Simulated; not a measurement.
# SnAg2Dy, PBE: a self-consistent calculation at fixed positions

Program: an electronic-structure code (development build), plane waves with its own PAW datasets. The cell is a known structure type with other elements put in, then strained and with its atoms displaced. It was generated, and needn't be a real material.

## Input

Lengths are in Å, energies in eV and positions fractional. Keys for the starting density, mixing and convergence are left out.

```yaml
crystal:
  lattice:
    - [0.003836, 3.335383, 3.556296]
    - [3.526169, -0.082135, 3.642267]
    - [3.440555, 3.335739, 0.00348]
  atoms:
    - { symbol: Sn, position: [0.531942, 0.520994, 0.435169] }
    - { symbol: Ag, position: [0.236801, 0.265982, 0.238268] }
    - { symbol: Ag, position: [0.77494, 0.69953, 0.775461] }
    - { symbol: Dy, position: [0.011469, 0.02435, 0.007029] }
kpoints:
  mp_grid: { grid: [5, 5, 5], shift: [0.0, 0.0, 0.0] }
magnetization:
  spin_polarized: false
scf:
  occupations: { method: fermi_dirac }
  lower_state_search: "off"
hamiltonian:
  pseudopotentials: { kind: paw }
  xc: pbe
basis:
  ecutwfc: 420
```

## Result

- Free energy: -31808.1833 eV per cell, -7952.0458 eV per atom (its zero depends on the PAW datasets)
- Energy extrapolated to zero smearing: -31807.7807 eV per cell
- Valence electrons: 72
- k-points at the start of the run: 63
- Spin: not polarised

Electrons near each atom are the smooth valence density's integral over a sphere (radii in Å: Sn 1.40, Ag 1.40, Dy 1.40). The spheres may overlap, only waves up to 11 Å⁻¹ are summed, and the values aren't ionic charges.

| Atom | Electrons |
|---|---|
| Sn 1 | 12.32 |
| Ag 2 | 18.16 |
| Ag 3 | 18.19 |
| Dy 4 | 17.99 |

Long-wave Fourier components of the smooth valence density, as its integral over the cell times exp(-iG·r), in electrons:

| h k l | d, Å | Re | Im |
|---|---|---|---|
| 0 1 0 | 4.118 | -1.31 | -1.67 |
| 1 0 0 | 3.988 | 8.68 | 0.78 |
| 1 1 1 | 3.988 | 3.60 | -4.78 |
| 0 0 1 | 3.986 | 9.24 | -4.80 |
| 1 1 0 | 3.596 | -5.38 | -8.28 |
| 0 1 1 | 3.480 | -5.14 | -2.07 |
| 1 0 1 | 3.375 | -4.12 | 2.37 |
| 1 2 1 | 2.532 | 38.3 | -1.98 |
| 0 1 -1 | 2.490 | 36.8 | -1.55 |
| 1 0 -1 | 2.470 | 37.7 | -3.97 |
| 1 -1 0 | 2.452 | 37.2 | -2.49 |
| 2 1 1 | 2.433 | 37.4 | -4.57 |
| 1 1 2 | 2.395 | 36.2 | -0.57 |
| 1 2 0 | 2.183 | 9.13 | 0.04 |

This state isn't known to be the ground state.
